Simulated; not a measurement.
# O6Sr2GdRe, PBE with on-site exact exchange: a self-consistent calculation at fixed positions

Program: an electronic-structure code (development build), plane waves with its own PAW datasets. The cell is strained, with displaced atoms. It was generated, and needn't be a real material.

## Input

Lengths are in Å, energies in eV and positions fractional. Keys for the starting density, mixing and convergence are left out.

```yaml
crystal:
  lattice:
    - [-0.040816, 4.125304, 4.101796]
    - [4.103362, -0.031306, 4.092286]
    - [4.084779, 4.097211, -0.012723]
  symmetry: { detect: false, time_reversal: true }
  atoms:
    - { symbol: O, position: [0.753395, 0.258069, 0.223543] }
    - { symbol: O, position: [0.241184, 0.760159, 0.241352] }
    - { symbol: O, position: [0.242005, 0.73115, 0.774859] }
    - { symbol: O, position: [0.786579, 0.185344, 0.742778] }
    - { symbol: O, position: [0.233512, 0.248263, 0.755095] }
    - { symbol: O, position: [0.73493, 0.766796, 0.226736] }
    - { symbol: Sr, position: [0.216395, 0.276176, 0.260519] }
    - { symbol: Sr, position: [0.719645, 0.746104, 0.753763] }
    - { symbol: Gd, position: [0.504838, 0.510372, 0.489166], spin: 7.0 }
    - { symbol: Re, position: [0.024111, 0.001561, 0.992279], spin: 2.0 }
kpoints:
  mp_grid: { grid: [4, 4, 4], shift: [0.0, 0.5, 0.5] }
magnetization:
  spin_polarized: true
scf:
  occupations: { method: fermi_dirac, width: 0.0372 }
  lower_state_search: standard
hamiltonian:
  pseudopotentials: { kind: paw }
  xc: pbe
  hubbard:
    projectors: all-electron-ortho-atomic
    sites:
      - { species: Gd, l: f, exx: { coeff: 0.34 } }
      - { species: Re, l: d, exx: { coeff: 0.32 } }
basis:
  ecutwfc: 420
```

## Result

- Free energy: -30677.9954 eV per cell, -3067.7995 eV per atom (its zero depends on the PAW datasets)
- Energy extrapolated to zero smearing: -30677.9954 eV per cell
- Valence electrons: 89
- k-points at the start of the run: 32
- Spin: collinear
- Total spin moment of the cell: about 5.0 μB

Electrons near each atom are the smooth valence density's integral over a sphere (radii in Å: O 0.95, Sr 1.40, Gd 1.40, Re 1.40). The spheres may overlap, only waves up to 11 Å⁻¹ are summed, and the values aren't ionic charges. The spin moments are the program's own, from other spheres that don't overlap.

| Atom | Electrons | Spin moment, μB |
|---|---|---|
| O 1 | 5.74 | -0.06 |
| O 2 | 5.79 | -0.03 |
| O 3 | 5.76 | -0.05 |
| O 4 | 5.71 | -0.02 |
| O 5 | 5.80 | -0.06 |
| O 6 | 5.75 | -0.02 |
| Sr 7 | 7.99 | 0.00 |
| Sr 8 | 7.99 | -0.01 |
| Gd 9 | 16.48 | 6.65 |
| Re 10 | 14.09 | -0.86 |

Long-wave Fourier components of the smooth valence density, as its integral over the cell times exp(-iG·r), in electrons:

| h k l | d, Å | Re | Im |
|---|---|---|---|
| 1 0 0 | 4.782 | -0.81 | -1.25 |
| 0 1 0 | 4.767 | -1.84 | 1.27 |
| 0 0 1 | 4.738 | -0.28 | -0.33 |
| 1 1 1 | 4.719 | -2.24 | -0.78 |
| 1 0 1 | 4.127 | 21.5 | -0.29 |
| 0 1 1 | 4.114 | 20.9 | 3.85 |
| 1 1 0 | 4.103 | 21.2 | -3.68 |
| 1 -1 0 | 2.935 | 18.4 | 5.31 |
| 1 0 -1 | 2.913 | 17.4 | -2.03 |
| 0 1 -1 | 2.911 | 18.0 | -1.91 |
| 2 1 1 | 2.909 | 17.4 | -1.80 |
| 1 2 1 | 2.897 | 16.9 | -0.55 |
| 1 1 2 | 2.893 | 17.9 | -0.42 |
| 2 0 1 | 2.497 | -6.09 | -1.63 |

This state isn't known to be the ground state.
